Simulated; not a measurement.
# Cs2Li2Cl6, ωPBEh: a self-consistent calculation at fixed positions

Program: an electronic-structure code (development build), plane waves with its own PAW datasets. The cell is a known structure type with other elements put in, at an estimated volume. It was generated, and needn't be a real material.

## Input

Lengths are in Å, energies in eV and positions fractional. Keys for the starting density, mixing and convergence are left out.

```yaml
crystal:
  lattice:
    - [7.304366, 0.0, 0.0]
    - [-3.652183, 6.325768, 0.0]
    - [0.0, 0.0, 6.117314]
  atoms:
    - { symbol: Cs, position: [0.3333, 0.6667, 0.75] }
    - { symbol: Cs, position: [0.6666, 0.3333, 0.25] }
    - { symbol: Li, position: [0.0, 0.0, 0.0] }
    - { symbol: Li, position: [0.0, 0.0, 0.5] }
    - { symbol: Cl, position: [0.1545, 0.8455, 0.25] }
    - { symbol: Cl, position: [0.309, 0.1545, 0.75] }
    - { symbol: Cl, position: [0.1545, 0.309, 0.25] }
    - { symbol: Cl, position: [0.8455, 0.1545, 0.75] }
    - { symbol: Cl, position: [0.691, 0.8455, 0.25] }
    - { symbol: Cl, position: [0.8455, 0.691, 0.75] }
kpoints:
  mp_grid: { grid: [2, 2, 2], shift: [0, 0, 0] }
magnetization:
  spin_polarized: false
scf:
  occupations: { method: fermi_dirac }
hamiltonian:
  pseudopotentials: { kind: paw }
  xc: wpbeh
basis:
  ecutwfc: 420
```

## Result

The hybrid ran on the mesh above. Its free energy and density were then corrected to a 3×3×3 mesh, by adding the change that a PBE run showed between the two meshes.

- Free energy: -18251.1965 eV per cell, -1825.1197 eV per atom (its zero depends on the PAW datasets)
- Valence electrons: 66
- k-points at the start of the run: 6
- Spin: not polarised

Electrons near each atom are the smooth valence density's integral over a sphere (radii in Å: Cs 1.40, Li 1.40, Cl 1.28). The spheres may overlap, only waves up to 11 Å⁻¹ are summed, and the values aren't ionic charges.

| Atom | Electrons |
|---|---|
| Cs 1 | 6.67 |
| Cs 2 | 6.67 |
| Li 3 | 2.85 |
| Li 4 | 2.85 |
| Cl 5 | 6.12 |
| Cl 6 | 6.12 |
| Cl 7 | 6.12 |
| Cl 8 | 6.12 |
| Cl 9 | 6.12 |
| Cl 10 | 6.12 |

Long-wave Fourier components of the smooth valence density, as its integral over the cell times exp(-iG·r), in electrons:

| h k l | d, Å | Re | Im |
|---|---|---|---|
| 0 1 0 | 6.326 | 7.61 | 0.00 |
| 1 0 0 | 6.326 | 7.61 | 0.00 |
| 1 -1 0 | 6.326 | 7.61 | 0.00 |
| 0 1 1 | 4.397 | -1.55 | 0.00 |
| 0 1 -1 | 4.397 | 1.55 | 0.00 |
| 1 0 1 | 4.397 | 1.55 | 0.00 |
| 1 0 -1 | 4.397 | -1.55 | 0.00 |
| 1 -1 1 | 4.397 | -1.55 | 0.00 |
| 1 -1 -1 | 4.397 | 1.55 | 0.00 |
| 1 1 0 | 3.652 | 3.91 | 0.00 |
| 1 -2 0 | 3.652 | 3.91 | 0.00 |
| 2 -1 0 | 3.652 | 3.91 | 0.01 |
| 0 2 0 | 3.163 | -10.6 | 0.00 |
| 2 0 0 | 3.163 | -10.6 | 0.00 |

This state isn't known to be the ground state.
